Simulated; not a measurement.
# Sr3Zn2As4, r2SCAN: a self-consistent calculation at fixed positions

Program: an electronic-structure code (development build), plane waves with its own PAW datasets. The cell is a known structure type with other elements put in, then strained and with its atoms displaced. It was generated, and needn't be a real material.

## Input

Lengths are in Å, energies in eV and positions fractional. Keys for the starting density, mixing and convergence are left out.

```yaml
crystal:
  lattice:
    - [-0.022154, 4.255333, 0.016]
    - [8.009658, -2.169333, -0.037462]
    - [2.70903, -0.037628, -6.205294]
  atoms:
    - { symbol: Sr, position: [0.175277, 0.294604, 0.440712] }
    - { symbol: Sr, position: [0.835926, 0.712299, 0.571783] }
    - { symbol: Sr, position: [0.951904, 0.991621, 0.002923] }
    - { symbol: Zn, position: [0.287824, 0.64685, 0.985379] }
    - { symbol: Zn, position: [0.735713, 0.391557, 0.022222] }
    - { symbol: As, position: [0.213183, 0.415257, 0.829203] }
    - { symbol: As, position: [0.821707, 0.600087, 0.130663] }
    - { symbol: As, position: [0.535847, 0.986655, 0.720745] }
    - { symbol: As, position: [0.456942, 0.995091, 0.334607] }
kpoints:
  mp_grid: { grid: [5, 3, 3], shift: [0.5, 0.0, 0.5] }
magnetization:
  spin_polarized: false
scf:
  occupations: { method: methfessel_paxton, width: 0.0783 }
  lower_state_search: "off"
hamiltonian:
  pseudopotentials: { kind: paw }
  xc: r2scan
basis:
  ecutwfc: 500
```

## Result

- Free energy: -36781.2235 eV per cell, -4086.8026 eV per atom (its zero depends on the PAW datasets)
- Energy extrapolated to zero smearing: -36781.2235 eV per cell
- Valence electrons: 114
- k-points at the start of the run: 23
- Spin: not polarised

Electrons near each atom are the smooth valence density's integral over a sphere (radii in Å: Sr 1.40, Zn 1.40, As 1.40). The spheres may overlap, only waves up to 11 Å⁻¹ are summed, and the values aren't ionic charges.

| Atom | Electrons |
|---|---|
| Sr 1 | 8.02 |
| Sr 2 | 8.07 |
| Sr 3 | 8.20 |
| Zn 4 | 11.77 |
| Zn 5 | 11.79 |
| As 6 | 14.35 |
| As 7 | 14.81 |
| As 8 | 14.22 |
| As 9 | 14.12 |

Long-wave Fourier components of the smooth valence density, as its integral over the cell times exp(-iG·r), in electrons:

| h k l | d, Å | Re | Im |
|---|---|---|---|
| 0 1 0 | 7.319 | -6.68 | 5.13 |
| 0 0 1 | 6.195 | 21.3 | 3.57 |
| 0 1 1 | 6.094 | -22.3 | 3.82 |
| 1 -1 0 | 4.093 | -13.7 | 1.36 |
| 1 0 0 | 4.079 | -6.25 | 0.51 |
| 0 1 -1 | 3.999 | -27.3 | 3.76 |
| 0 2 1 | 3.918 | -2.03 | -0.66 |
| 0 2 0 | 3.659 | 26.8 | 2.85 |
| 1 -1 -1 | 3.621 | 19.7 | -1.56 |
| 1 0 1 | 3.584 | 19.8 | 2.30 |
| 0 1 2 | 3.385 | -2.74 | 10.3 |
| 1 0 -1 | 3.253 | -0.92 | 7.12 |
| 1 -1 1 | 3.241 | -23.2 | -0.23 |
| 1 -2 -1 | 3.238 | 19.5 | 8.60 |

This state isn't known to be the ground state.
